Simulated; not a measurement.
# Pb4Mg4Ba2, HSE06: a self-consistent calculation at fixed positions

Program: an electronic-structure code (development build), plane waves with its own PAW datasets. The cell matches entry 7222660 of the Crystallography Open Database, at 1.040 times its volume per atom.

## Input

Lengths are in Å, energies in eV and positions fractional. Keys for the starting density, mixing and convergence are left out.

```yaml
crystal:
  lattice:
    - [5.06542, 0.0, 0.0]
    - [0.0, 5.06542, 0.0]
    - [0.0, 0.0, 12.268447]
  atoms:
    - { symbol: Pb, position: [0.0, 0.5, 0.867] }
    - { symbol: Pb, position: [0.5, 0.0, 0.133] }
    - { symbol: Mg, position: [0.0, 0.0, 0.0] }
    - { symbol: Mg, position: [0.5, 0.5, 0.0] }
    - { symbol: Mg, position: [0.0, 0.5, 0.631] }
    - { symbol: Mg, position: [0.5, 0.0, 0.369] }
    - { symbol: Ba, position: [0.0, 0.5, 0.253] }
    - { symbol: Ba, position: [0.5, 0.0, 0.747] }
    - { symbol: Pb, position: [0.0, 0.0, 0.5] }
    - { symbol: Pb, position: [0.5, 0.5, 0.5] }
kpoints:
  mp_grid: { grid: [2, 2, 1], shift: [0, 0, 0] }
magnetization:
  spin_polarized: false
scf:
  occupations: { method: fermi_dirac, width: 0.0277 }
hamiltonian:
  pseudopotentials: { kind: paw }
  xc: hse06
basis:
  ecutwfc: 420
```

## Result

The hybrid ran on the mesh above. Its free energy and density were then corrected to a 4×4×2 mesh, by adding the change that a PBE run showed between the two meshes.

- Free energy: -67249.6540 eV per cell, -6724.9654 eV per atom (its zero depends on the PAW datasets)
- Valence electrons: 116
- k-points at the start of the run: 3
- Spin: not polarised

Electrons near each atom are the smooth valence density's integral over a sphere (radii in Å: Pb 1.40, Mg 1.40, Ba 1.40). The spheres may overlap, only waves up to 11 Å⁻¹ are summed, and the values aren't ionic charges.

| Atom | Electrons |
|---|---|
| Pb 1 | 12.17 |
| Pb 2 | 12.17 |
| Mg 3 | 8.80 |
| Mg 4 | 8.80 |
| Mg 5 | 8.90 |
| Mg 6 | 8.90 |
| Ba 7 | 7.31 |
| Ba 8 | 7.31 |
| Pb 9 | 12.09 |
| Pb 10 | 12.09 |

Long-wave Fourier components of the smooth valence density, as its integral over the cell times exp(-iG·r), in electrons:

| h k l | d, Å | Re | Im |
|---|---|---|---|
| 0 0 1 | 12.268 | -2.98 | 0.00 |
| 0 0 2 | 6.134 | 23.1 | 0.00 |
| 0 1 1 | 4.682 | 0.00 | -16.0 |
| 0 1 -1 | 4.682 | 0.00 | 16.0 |
| 1 0 1 | 4.682 | 0.00 | 16.0 |
| 1 0 -1 | 4.682 | 0.00 | -16.0 |
| 0 0 3 | 4.090 | -6.24 | 0.00 |
| 0 1 2 | 3.906 | 0.00 | -3.71 |
| 0 1 -2 | 3.906 | 0.00 | 3.71 |
| 1 0 2 | 3.906 | 0.00 | 3.71 |
| 1 0 -2 | 3.906 | 0.00 | -3.71 |
| 1 1 0 | 3.582 | -8.90 | 0.00 |
| 1 -1 0 | 3.582 | -8.90 | 0.00 |
| 1 1 1 | 3.438 | -3.38 | 0.00 |

This state isn't known to be the ground state.
